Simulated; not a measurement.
# Cl8Be4, PBE: a self-consistent calculation at fixed positions

Program: an electronic-structure code (development build), plane waves with its own PAW datasets. The cell is strained, with displaced atoms. It was generated, and needn't be a real material.

## Input

Lengths are in Å, energies in eV and positions fractional. Keys for the starting density, mixing and convergence are left out.

```yaml
crystal:
  lattice:
    - [2.366116, 4.957948, 7.818014]
    - [5.038617, -0.13269, -0.020276]
    - [2.406224, 4.907665, -2.588075]
  atoms:
    - { symbol: Cl, position: [0.061626, 0.095045, 0.162747] }
    - { symbol: Cl, position: [0.567892, 0.093182, 0.642503] }
    - { symbol: Cl, position: [0.452139, 0.900125, 0.327902] }
    - { symbol: Cl, position: [0.956869, 0.900712, 0.835361] }
    - { symbol: Cl, position: [0.180817, 0.313251, 0.558827] }
    - { symbol: Cl, position: [0.716263, 0.282787, 0.091619] }
    - { symbol: Cl, position: [0.300967, 0.653182, 0.932766] }
    - { symbol: Cl, position: [0.78423, 0.695503, 0.417141] }
    - { symbol: Be, position: [0.140571, 0.968975, 0.860884] }
    - { symbol: Be, position: [0.640249, 0.94754, 0.40163] }
    - { symbol: Be, position: [0.361842, 0.977865, 0.626403] }
    - { symbol: Be, position: [0.879265, 0.980847, 0.139361] }
kpoints:
  mp_grid: { grid: [2, 4, 3], shift: [0.5, 0.0, 0.5] }
magnetization:
  spin_polarized: false
scf:
  occupations: { method: fermi_dirac }
  lower_state_search: "off"
hamiltonian:
  pseudopotentials: { kind: paw }
  xc: pbe
basis:
  ecutwfc: 420
```

## Result

- Free energy: -9021.8291 eV per cell, -751.8191 eV per atom (its zero depends on the PAW datasets)
- Energy extrapolated to zero smearing: -9021.8291 eV per cell
- Valence electrons: 64
- k-points at the start of the run: 12
- Spin: not polarised

Electrons near each atom are the smooth valence density's integral over a sphere (radii in Å: Cl 1.28, Be 1.31). The spheres may overlap, only waves up to 11 Å⁻¹ are summed, and the values aren't ionic charges.

| Atom | Electrons |
|---|---|
| Cl 1 | 6.32 |
| Cl 2 | 6.36 |
| Cl 3 | 6.34 |
| Cl 4 | 6.38 |
| Cl 5 | 6.28 |
| Cl 6 | 6.36 |
| Cl 7 | 6.32 |
| Cl 8 | 6.52 |
| Be 9 | 2.93 |
| Be 10 | 3.82 |
| Be 11 | 2.34 |
| Be 12 | 2.98 |

Long-wave Fourier components of the smooth valence density, as its integral over the cell times exp(-iG·r), in electrons:

| h k l | d, Å | Re | Im |
|---|---|---|---|
| 1 0 0 | 9.259 | 1.00 | 0.62 |
| 0 0 1 | 5.575 | -0.91 | -1.99 |
| 1 0 1 | 4.981 | 13.2 | -0.39 |
| 2 0 0 | 4.629 | -1.59 | -2.90 |
| 1 0 -1 | 4.594 | 1.69 | -2.26 |
| 0 1 0 | 4.588 | 13.6 | 0.33 |
| 1 1 0 | 4.446 | 0.17 | 0.44 |
| 1 1 1 | 4.403 | 13.2 | 2.31 |
| 0 1 1 | 4.384 | -1.20 | -0.74 |
| 1 -1 0 | 3.841 | 0.09 | 2.99 |
| 2 0 1 | 3.733 | 0.24 | 4.26 |
| 2 1 1 | 3.665 | 2.27 | 0.22 |
| 1 -1 -1 | 3.631 | -2.33 | -0.32 |
| 2 1 0 | 3.604 | 1.03 | -1.20 |

This state isn't known to be the ground state.
